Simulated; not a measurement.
# In2P2, HSE06 with spin-orbit coupling: a self-consistent calculation at fixed positions

Program: an electronic-structure code (development build), plane waves with its own PAW datasets. The cell is strained, with displaced atoms. It was generated, and needn't be a real material.

## Input

Lengths are in Å, energies in eV and positions fractional. Keys for the starting density, mixing and convergence are left out.

```yaml
crystal:
  lattice:
    - [-2.917697, -0.061683, 2.868021]
    - [2.945225, -0.035619, 2.89555]
    - [0.026064, 5.91124, -0.097303]
  atoms:
    - { symbol: In, position: [0.031527, 0.994571, 0.971493] }
    - { symbol: In, position: [0.477379, 0.552367, 0.485085] }
    - { symbol: P, position: [0.003024, 0.489508, 0.242599] }
    - { symbol: P, position: [0.481351, 0.014626, 0.777601] }
kpoints:
  mp_grid: { grid: [3, 3, 2], shift: [0, 0, 0] }
magnetization:
  noncollinear: true
  spin_orbit: true
scf:
  occupations: { method: fermi_dirac }
hamiltonian:
  pseudopotentials: { kind: paw_fr }
  xc: hse06
basis:
  ecutwfc: 420
```

## Result

The hybrid ran on the mesh above. Its free energy and density were then corrected to a 5×4×3 mesh, by adding the change that a PBE run showed between the two meshes.

- Free energy: -12712.1495 eV per cell, -3178.0374 eV per atom (its zero depends on the PAW datasets)
- Valence electrons: 36
- k-points at the start of the run: 10
- Spin: spinor wavefunctions, with every site's spin moment under 0.01 μB

Electrons near each atom are the smooth valence density's integral over a sphere (radii in Å: In 1.40, P 1.39). The spheres may overlap, only waves up to 11 Å⁻¹ are summed, and the values aren't ionic charges.

| Atom | Electrons |
|---|---|
| In 1 | 11.74 |
| In 2 | 11.52 |
| P 3 | 4.60 |
| P 4 | 4.78 |

Long-wave Fourier components of the smooth valence density, as its integral over the cell times exp(-iG·r), in electrons:

| h k l | d, Å | Re | Im |
|---|---|---|---|
| 0 0 1 | 5.909 | 0.73 | 0.85 |
| 0 1 0 | 4.129 | 0.49 | 2.89 |
| 1 0 0 | 4.089 | -0.09 | -3.58 |
| 0 1 -1 | 3.413 | 16.1 | -9.27 |
| 1 0 -1 | 3.411 | 15.6 | 1.99 |
| 0 1 1 | 3.357 | 16.4 | 4.31 |
| 1 0 1 | 3.316 | 16.1 | -2.75 |
| 0 0 2 | 2.954 | 10.9 | 4.43 |
| 1 -1 0 | 2.931 | 10.4 | 1.46 |
| 1 1 0 | 2.881 | 11.1 | -2.67 |
| 1 -1 -1 | 2.635 | -0.74 | -5.19 |
| 1 1 -1 | 2.624 | -0.43 | -0.41 |
| 1 -1 1 | 2.616 | 1.12 | -3.93 |
| 1 1 1 | 2.556 | -0.20 | 0.68 |

This state isn't known to be the ground state.
